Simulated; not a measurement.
# H4Rb4, PBE: a self-consistent calculation at fixed positions

Program: an electronic-structure code (development build), plane waves with its own PAW datasets. The cell is a crystal's, with a point defect. It was generated, and needn't be a real material.

## Input

Lengths are in Å, energies in eV and positions fractional. Keys for the starting density, mixing and convergence are left out.

```yaml
crystal:
  lattice:
    - [-3.080387, -0.000603, 3.057986]
    - [3.045249, -6.16514, 3.024054]
    - [3.02251, 6.141195, 2.998903]
  atoms:
    - { symbol: H, position: [0.03605, 0.007984, 0.008741] }
    - { symbol: Rb, position: [0.025052, 0.501912, 0.483145] }
    - { symbol: Rb, position: [0.474731, 0.99067, 0.493452] }
    - { symbol: Rb, position: [0.511383, 0.487992, 0.99732] }
    - { symbol: H, position: [0.029291, 0.251259, 0.752011] }
    - { symbol: H, position: [0.025008, 0.752913, 0.252902] }
    - { symbol: H, position: [0.530972, 0.255012, 0.250064] }
    - { symbol: Rb, position: [0.480399, 0.758049, 0.738645] }
kpoints:
  mp_grid: { grid: [4, 3, 3], shift: [0.5, 0.5, 0.0] }
magnetization:
  spin_polarized: true
scf:
  occupations: { method: fermi_dirac }
hamiltonian:
  pseudopotentials: { kind: paw }
  xc: pbe
total_charge: 1
basis:
  ecutwfc: 420
```

## Result

- Free energy: -13132.3703 eV per cell, -1641.5463 eV per atom (its zero depends on the PAW datasets)
- Energy extrapolated to zero smearing: -13132.3505 eV per cell
- Valence electrons: 39
- k-points at the start of the run: 18
- Spin: collinear
- Total spin moment of the cell: about 1.0 μB

Electrons near each atom are the smooth valence density's integral over a sphere (radii in Å: H 0.66, Rb 1.40). The spheres may overlap, only waves up to 11 Å⁻¹ are summed, and the values aren't ionic charges. The spin moments are the program's own, from other spheres that don't overlap.

| Atom | Electrons | Spin moment, μB |
|---|---|---|
| H 1 | 0.47 | 0.54 |
| Rb 2 | 7.46 | 0.01 |
| Rb 3 | 7.44 | 0.00 |
| Rb 4 | 7.43 | 0.00 |
| H 5 | 0.56 | 0.09 |
| H 6 | 0.56 | 0.07 |
| H 7 | 0.54 | 0.17 |
| Rb 8 | 7.46 | 0.01 |

Long-wave Fourier components of the smooth valence density, as its integral over the cell times exp(-iG·r), in electrons:

| h k l | d, Å | Re | Im |
|---|---|---|---|
| 0 1 0 | 7.040 | -6.04 | 6.10 |
| 0 0 1 | 7.003 | -6.88 | 5.13 |
| 0 1 -1 | 6.153 | -0.43 | -2.28 |
| 1 0 0 | 4.340 | -9.74 | -2.53 |
| 0 1 1 | 4.275 | -9.60 | -0.84 |
| 0 2 -1 | 3.706 | -3.53 | 5.06 |
| 1 -1 0 | 3.704 | -5.41 | 3.51 |
| 1 0 -1 | 3.700 | -4.75 | 6.55 |
| 0 1 -2 | 3.690 | -5.24 | -3.24 |
| 1 1 0 | 3.685 | -3.61 | -4.64 |
| 1 0 1 | 3.679 | -3.26 | -2.76 |
| 1 1 -1 | 3.547 | 7.82 | -0.22 |
| 1 -1 1 | 3.546 | 8.16 | -1.11 |
| 0 2 0 | 3.520 | 7.97 | 1.73 |

This state isn't known to be the ground state.
